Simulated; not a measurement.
# Br6Rb2Pd, PBE: a self-consistent calculation at fixed positions

Program: an electronic-structure code (development build), plane waves with its own PAW datasets. The cell is a known structure type with other elements put in, then strained and with its atoms displaced. It was generated, and needn't be a real material.

## Input

Lengths are in Å, energies in eV and positions fractional. Keys for the starting density, mixing and convergence are left out.

```yaml
crystal:
  lattice:
    - [-3.750199, 3.979726, 4.205518]
    - [3.997296, -3.968133, 4.425023]
    - [3.851909, 4.069843, -4.194713]
  atoms:
    - { symbol: Br, position: [0.206381, 0.197125, 0.400324] }
    - { symbol: Br, position: [0.211484, 0.797055, 0.002424] }
    - { symbol: Br, position: [0.800629, 0.803657, 0.599631] }
    - { symbol: Br, position: [0.800633, 0.209126, 0.001699] }
    - { symbol: Rb, position: [0.24318, 0.73727, 0.497897] }
    - { symbol: Rb, position: [0.750045, 0.243666, 0.503498] }
    - { symbol: Br, position: [0.353223, 0.353883, 0.002495] }
    - { symbol: Br, position: [0.658525, 0.649234, 0.991249] }
    - { symbol: Pd, position: [0.009663, 0.019087, 0.019671] }
kpoints:
  mp_grid: { grid: [3, 3, 3], shift: [0.5, 0.5, 0.5] }
magnetization:
  spin_polarized: false
scf:
  occupations: { method: fermi_dirac }
  lower_state_search: "off"
hamiltonian:
  pseudopotentials: { kind: paw }
  xc: pbe
basis:
  ecutwfc: 420
```

## Result

- Free energy: -30213.6900 eV per cell, -3357.0767 eV per atom (its zero depends on the PAW datasets)
- Energy extrapolated to zero smearing: -30213.6592 eV per cell
- Valence electrons: 78
- k-points at the start of the run: 14
- Spin: not polarised

Electrons near each atom are the smooth valence density's integral over a sphere (radii in Å: Br 1.40, Rb 1.40, Pd 1.40). The spheres may overlap, only waves up to 11 Å⁻¹ are summed, and the values aren't ionic charges.

| Atom | Electrons |
|---|---|
| Br 1 | 6.36 |
| Br 2 | 6.18 |
| Br 3 | 6.16 |
| Br 4 | 6.30 |
| Rb 5 | 7.45 |
| Rb 6 | 7.45 |
| Br 7 | 5.92 |
| Br 8 | 5.92 |
| Pd 9 | 17.84 |

Long-wave Fourier components of the smooth valence density, as its integral over the cell times exp(-iG·r), in electrons:

| h k l | d, Å | Re | Im |
|---|---|---|---|
| 0 1 0 | 5.973 | 15.5 | -1.88 |
| 1 0 0 | 5.887 | 16.1 | -0.90 |
| 0 1 -1 | 5.878 | 15.8 | 0.21 |
| 0 0 1 | 5.688 | 14.7 | -1.80 |
| 1 0 -1 | 5.639 | 16.2 | 1.12 |
| 1 -1 0 | 5.545 | 14.3 | 1.12 |
| 1 1 -1 | 4.310 | 17.6 | -2.26 |
| 1 -1 1 | 4.024 | 18.8 | -1.06 |
| 1 -1 -1 | 3.919 | 18.7 | 1.87 |
| 1 1 0 | 3.509 | 21.6 | -1.69 |
| 0 2 -1 | 3.470 | 21.2 | -0.06 |
| 1 0 1 | 3.369 | 4.21 | -2.22 |
| 1 1 -2 | 3.366 | 20.6 | 1.86 |
| 0 1 1 | 3.353 | 4.47 | -3.10 |

This state isn't known to be the ground state.
